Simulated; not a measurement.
# CsHg4As3, a composed functional: a self-consistent calculation at fixed positions

Program: an electronic-structure code (development build), plane waves with its own PAW datasets. The cell is a known structure type with other elements put in, then strained and with its atoms displaced. It was generated, and needn't be a real material.

## Input

Lengths are in Å, energies in eV and positions fractional. Keys for the starting density, mixing and convergence are left out.

```yaml
crystal:
  lattice:
    - [4.661161, -0.088972, -0.039036]
    - [-0.088972, 4.593475, -0.13155]
    - [-0.093594, -0.31541, 10.820339]
  atoms:
    - { symbol: Cs, position: [0.008982, 0.035854, 0.5091] }
    - { symbol: Hg, position: [0.987637, 0.518716, 0.150028] }
    - { symbol: Hg, position: [0.459731, 0.920382, 0.164613] }
    - { symbol: Hg, position: [0.947098, 0.462098, 0.838099] }
    - { symbol: Hg, position: [0.491273, 0.003715, 0.85465] }
    - { symbol: As, position: [0.497225, 0.606774, 0.306547] }
    - { symbol: As, position: [0.481927, 0.483842, 0.691437] }
    - { symbol: As, position: [0.996038, 0.002849, 0.977905] }
kpoints:
  mp_grid: { grid: [4, 4, 2], shift: [0.5, 0.0, 0.5] }
magnetization:
  spin_polarized: false
scf:
  occupations: { method: fermi_dirac }
  lower_state_search: "off"
hamiltonian:
  pseudopotentials: { kind: paw }
  xc: { exchange: { slater: 0.8, rpbe: 0.2 }, correlation: pbe }
basis:
  ecutwfc: 420
```

## Result

- Free energy: -73805.2225 eV per cell, -9225.6528 eV per atom (its zero depends on the PAW datasets)
- Energy extrapolated to zero smearing: -73805.1861 eV per cell
- Valence electrons: 134
- k-points at the start of the run: 16
- Spin: not polarised

Electrons near each atom are the smooth valence density's integral over a sphere (radii in Å: Cs 1.40, Hg 1.40, As 1.40). The spheres may overlap, only waves up to 11 Å⁻¹ are summed, and the values aren't ionic charges.

| Atom | Electrons |
|---|---|
| Cs 1 | 6.66 |
| Hg 2 | 18.51 |
| Hg 3 | 18.77 |
| Hg 4 | 18.59 |
| Hg 5 | 18.57 |
| As 6 | 14.21 |
| As 7 | 13.81 |
| As 8 | 13.95 |

Long-wave Fourier components of the smooth valence density, as its integral over the cell times exp(-iG·r), in electrons:

| h k l | d, Å | Re | Im |
|---|---|---|---|
| 0 0 1 | 10.806 | 38.9 | 1.91 |
| 0 0 2 | 5.403 | -26.3 | 3.15 |
| 1 0 0 | 4.658 | -7.41 | -0.03 |
| 0 1 0 | 4.585 | -5.97 | 10.5 |
| 0 1 -1 | 4.312 | -5.58 | 1.62 |
| 1 0 -1 | 4.307 | 20.1 | -0.65 |
| 1 0 1 | 4.249 | 10.2 | 4.64 |
| 0 1 1 | 4.135 | 33.3 | 1.22 |
| 0 0 3 | 3.602 | -29.0 | 7.51 |
| 0 1 -2 | 3.601 | 24.9 | -15.9 |
| 1 0 -2 | 3.561 | 37.1 | 1.00 |
| 1 0 2 | 3.496 | 24.4 | 0.24 |
| 0 1 2 | 3.400 | 34.6 | 0.62 |
| 1 -1 0 | 3.334 | -20.0 | 6.37 |

This state isn't known to be the ground state.
